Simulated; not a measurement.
# Ca2In4, r2SCAN: a self-consistent calculation at fixed positions

Program: an electronic-structure code (development build), plane waves with its own PAW datasets. The cell is a known structure type with other elements put in, at an estimated volume. It was generated, and needn't be a real material.

## Input

Lengths are in Å, energies in eV and positions fractional. Keys for the starting density, mixing and convergence are left out.

```yaml
crystal:
  lattice:
    - [0.0, 4.52514, 4.52514]
    - [4.52514, 0.0, 4.52514]
    - [4.52514, 4.52514, 0.0]
  atoms:
    - { symbol: Ca, position: [0.125, 0.125, 0.125] }
    - { symbol: Ca, position: [0.875, 0.875, 0.875] }
    - { symbol: In, position: [0.5, 0.5, 0.5] }
    - { symbol: In, position: [0.0, 0.5, 0.5] }
    - { symbol: In, position: [0.5, 0.5, 0.0] }
    - { symbol: In, position: [0.5, 0.0, 0.5] }
kpoints:
  mp_grid: { grid: [4, 4, 4], shift: [0.0, 0.0, 0.0] }
magnetization:
  spin_polarized: false
scf:
  occupations: { method: fermi_dirac, width: 0.0146 }
  lower_state_search: "off"
hamiltonian:
  pseudopotentials: { kind: paw }
  xc: r2scan
basis:
  ecutwfc: 500
```

## Result

- Free energy: -26092.9815 eV per cell, -4348.8303 eV per atom (its zero depends on the PAW datasets)
- Energy extrapolated to zero smearing: -26092.9794 eV per cell
- Valence electrons: 72
- k-points at the start of the run: 8
- Spin: not polarised

Electrons near each atom are the smooth valence density's integral over a sphere (radii in Å: Ca 1.40, In 1.40). The spheres may overlap, only waves up to 11 Å⁻¹ are summed, and the values aren't ionic charges.

| Atom | Electrons |
|---|---|
| Ca 1 | 8.29 |
| Ca 2 | 8.29 |
| In 3 | 11.39 |
| In 4 | 11.39 |
| In 5 | 11.39 |
| In 6 | 11.39 |

Long-wave Fourier components of the smooth valence density, as the integral over the cell of the density times exp(-iG·r), in electrons:

| h k l | d, Å | Re | Im |
|---|---|---|---|
| 0 0 1 | 5.225 | -10.3 | 0.00 |
| 0 1 0 | 5.225 | -10.3 | 0.00 |
| 1 0 0 | 5.225 | -10.3 | 0.00 |
| 1 1 1 | 5.225 | 10.3 | 0.00 |
| 1 2 1 | 3.200 | -11.5 | 0.00 |
| 2 1 1 | 3.200 | -11.5 | 0.00 |
| 0 1 -1 | 3.200 | 11.5 | 0.00 |
| 1 0 -1 | 3.200 | 11.5 | 0.00 |
| 1 1 2 | 3.200 | -11.5 | 0.00 |
| 1 -1 0 | 3.200 | 11.5 | 0.00 |
| 0 1 2 | 2.729 | -21.1 | 0.00 |
| 0 2 1 | 2.729 | -21.1 | 0.00 |
| 1 0 2 | 2.729 | -21.1 | 0.00 |
| 1 1 -1 | 2.729 | 21.1 | 0.00 |

This state isn't known to be the ground state.
